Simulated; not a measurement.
# Mn6Se4Mg, PBE: a self-consistent calculation at fixed positions

Program: an electronic-structure code (development build), plane waves with its own PAW datasets. The cell is a known structure type with other elements put in, then strained and with its atoms displaced. It was generated, and needn't be a real material.

## Input

Lengths are in Å, energies in eV and positions fractional. Keys for the starting density, mixing and convergence are left out.

```yaml
crystal:
  lattice:
    - [3.794444, 6.57345, 0.001125]
    - [-3.795581, 6.574106, 0.001145]
    - [-1.0e-05, 0.000656, 3.80162]
  atoms:
    - { symbol: Mn, position: [0.187462, 0.593028, 0.47631] }
    - { symbol: Mn, position: [0.641575, 0.175355, 0.487209] }
    - { symbol: Mn, position: [0.193523, 0.185397, 0.505307] }
    - { symbol: Mn, position: [0.53574, 0.956398, 0.045457] }
    - { symbol: Mn, position: [0.928215, 0.560996, 0.944827] }
    - { symbol: Mn, position: [0.545541, 0.517331, 0.011217] }
    - { symbol: Se, position: [0.305346, 0.35362, 0.988143] }
    - { symbol: Mg, position: [0.985638, 0.01619, 0.0247] }
    - { symbol: Se, position: [0.799259, 0.386096, 0.545454] }
    - { symbol: Se, position: [0.376864, 0.829875, 0.548514] }
    - { symbol: Se, position: [0.81149, 0.816587, 0.460372] }
kpoints:
  mp_grid: { grid: [3, 3, 5], shift: [0.0, 0.0, 0.5] }
magnetization:
  spin_polarized: false
scf:
  occupations: { method: fermi_dirac }
  lower_state_search: "off"
hamiltonian:
  pseudopotentials: { kind: paw }
  xc: pbe
basis:
  ecutwfc: 420
```

## Result

- Free energy: -47188.5592 eV per cell, -4289.8690 eV per atom (its zero depends on the PAW datasets)
- Energy extrapolated to zero smearing: -47188.1508 eV per cell
- Valence electrons: 164
- k-points at the start of the run: 23
- Spin: not polarised

Electrons near each atom are the smooth valence density's integral over a sphere (radii in Å: Mn 1.40, Se 1.40, Mg 1.40). The spheres may overlap, only waves up to 11 Å⁻¹ are summed, and the values aren't ionic charges.

| Atom | Electrons |
|---|---|
| Mn 1 | 14.42 |
| Mn 2 | 14.40 |
| Mn 3 | 14.39 |
| Mn 4 | 14.36 |
| Mn 5 | 14.44 |
| Mn 6 | 14.27 |
| Se 7 | 15.23 |
| Mg 8 | 8.76 |
| Se 9 | 15.19 |
| Se 10 | 15.07 |
| Se 11 | 15.29 |

Long-wave Fourier components of the smooth valence density, as its integral over the cell times exp(-iG·r), in electrons:

| h k l | d, Å | Re | Im |
|---|---|---|---|
| 0 1 0 | 6.574 | -10.9 | -2.95 |
| 1 1 0 | 6.574 | -15.8 | 4.89 |
| 1 0 0 | 6.573 | -9.29 | 2.37 |
| 0 0 1 | 3.802 | -16.7 | 1.39 |
| 1 2 0 | 3.796 | -8.28 | -8.53 |
| 1 -1 0 | 3.795 | -6.89 | 1.10 |
| 2 1 0 | 3.795 | -8.37 | 10.3 |
| 1 1 1 | 3.291 | 2.25 | 3.91 |
| 0 1 1 | 3.291 | -9.57 | -8.82 |
| 1 0 1 | 3.291 | -7.33 | 1.86 |
| 0 1 -1 | 3.291 | -14.0 | 7.61 |
| 1 0 -1 | 3.291 | -10.6 | -4.68 |
| 1 1 -1 | 3.291 | -17.9 | 3.39 |
| 0 2 0 | 3.287 | 10.2 | 7.69 |

This state isn't known to be the ground state.
